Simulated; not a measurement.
# O2Sr4Mn4Tl4, r2SCAN: a self-consistent calculation at fixed positions

Program: an electronic-structure code (development build), plane waves with its own PAW datasets. The cell is a known structure type with other elements put in, at an estimated volume. It was generated, and needn't be a real material.

## Input

Lengths are in Å, energies in eV and positions fractional. Keys for the starting density, mixing and convergence are left out.

```yaml
crystal:
  lattice:
    - [2.361534, 4.090296, 0.0]
    - [-2.361534, 4.090296, 0.0]
    - [0.0, 0.0, 19.76254]
  atoms:
    - { symbol: O, position: [0.3333, 0.3334, 0.75] }
    - { symbol: O, position: [0.6666, 0.6667, 0.25] }
    - { symbol: Sr, position: [0.0, 0.0, 0.0] }
    - { symbol: Sr, position: [0.0, 0.0, 0.5] }
    - { symbol: Mn, position: [0.3333, 0.3334, 0.6499], spin: 4.5 }
    - { symbol: Mn, position: [0.6666, 0.6667, 0.1499], spin: 4.5 }
    - { symbol: Mn, position: [0.3333, 0.3334, 0.8501], spin: -4.5 }
    - { symbol: Mn, position: [0.6667, 0.6667, 0.3501], spin: -4.5 }
    - { symbol: Tl, position: [0.3333, 0.3334, 0.3883] }
    - { symbol: Tl, position: [0.6666, 0.6667, 0.8883] }
    - { symbol: Tl, position: [0.3333, 0.3334, 0.1117] }
    - { symbol: Tl, position: [0.6667, 0.6667, 0.6117] }
    - { symbol: Sr, position: [0.0, 0.0, 0.25] }
    - { symbol: Sr, position: [0.0, 0.0, 0.75] }
kpoints:
  mp_grid: { grid: [5, 5, 1], shift: [0.0, 0.0, 0.5] }
magnetization:
  spin_polarized: true
scf:
  occupations: { method: gaussian, width: 0.0449 }
hamiltonian:
  pseudopotentials: { kind: paw }
  xc: r2scan
basis:
  ecutwfc: 500
```

## Result

- Free energy: -76813.3016 eV per cell, -5486.6644 eV per atom (its zero depends on the PAW datasets)
- Energy extrapolated to zero smearing: -76813.2975 eV per cell
- Valence electrons: 164
- k-points at the start of the run: 13
- Spin: collinear
- Total spin moment of the cell: about 0.0 μB

Electrons near each atom are the smooth valence density's integral over a sphere (radii in Å: O 0.95, Sr 1.40, Mn 1.40, Tl 1.40). The spheres may overlap, only waves up to 11 Å⁻¹ are summed, and the values aren't ionic charges. The spin moments are the program's own, from other spheres that don't overlap.

| Atom | Electrons | Spin moment, μB |
|---|---|---|
| O 1 | 5.68 | 0.00 |
| O 2 | 5.68 | 0.00 |
| Sr 3 | 7.95 | 0.00 |
| Sr 4 | 7.95 | 0.00 |
| Mn 5 | 14.13 | 3.55 |
| Mn 6 | 14.13 | 3.55 |
| Mn 7 | 14.13 | -3.55 |
| Mn 8 | 14.13 | -3.55 |
| Tl 9 | 11.43 | 0.21 |
| Tl 10 | 11.43 | 0.21 |
| Tl 11 | 11.43 | -0.21 |
| Tl 12 | 11.43 | -0.21 |
| Sr 13 | 7.98 | 0.00 |
| Sr 14 | 7.98 | 0.00 |

Long-wave Fourier components of the smooth valence density, as its integral over the cell times exp(-iG·r), in electrons:

| h k l | d, Å | Re | Im |
|---|---|---|---|
| 0 0 2 | 9.881 | -21.3 | 0.00 |
| 0 0 4 | 4.941 | -41.1 | 0.00 |
| 0 1 0 | 4.090 | -22.7 | 0.01 |
| 1 0 0 | 4.090 | -22.7 | -0.01 |
| 1 1 0 | 4.090 | -22.7 | 0.01 |
| 0 1 1 | 4.005 | 22.3 | -0.01 |
| 0 1 -1 | 4.005 | -22.3 | 0.01 |
| 1 0 1 | 4.005 | 22.3 | 0.00 |
| 1 0 -1 | 4.005 | -22.3 | -0.01 |
| 1 1 1 | 4.005 | -22.3 | 0.00 |
| 1 1 -1 | 4.005 | 22.3 | -0.01 |
| 0 1 2 | 3.779 | 9.30 | 0.00 |
| 0 1 -2 | 3.779 | 9.30 | 0.00 |
| 1 0 2 | 3.779 | 9.30 | 0.00 |

This state isn't known to be the ground state.
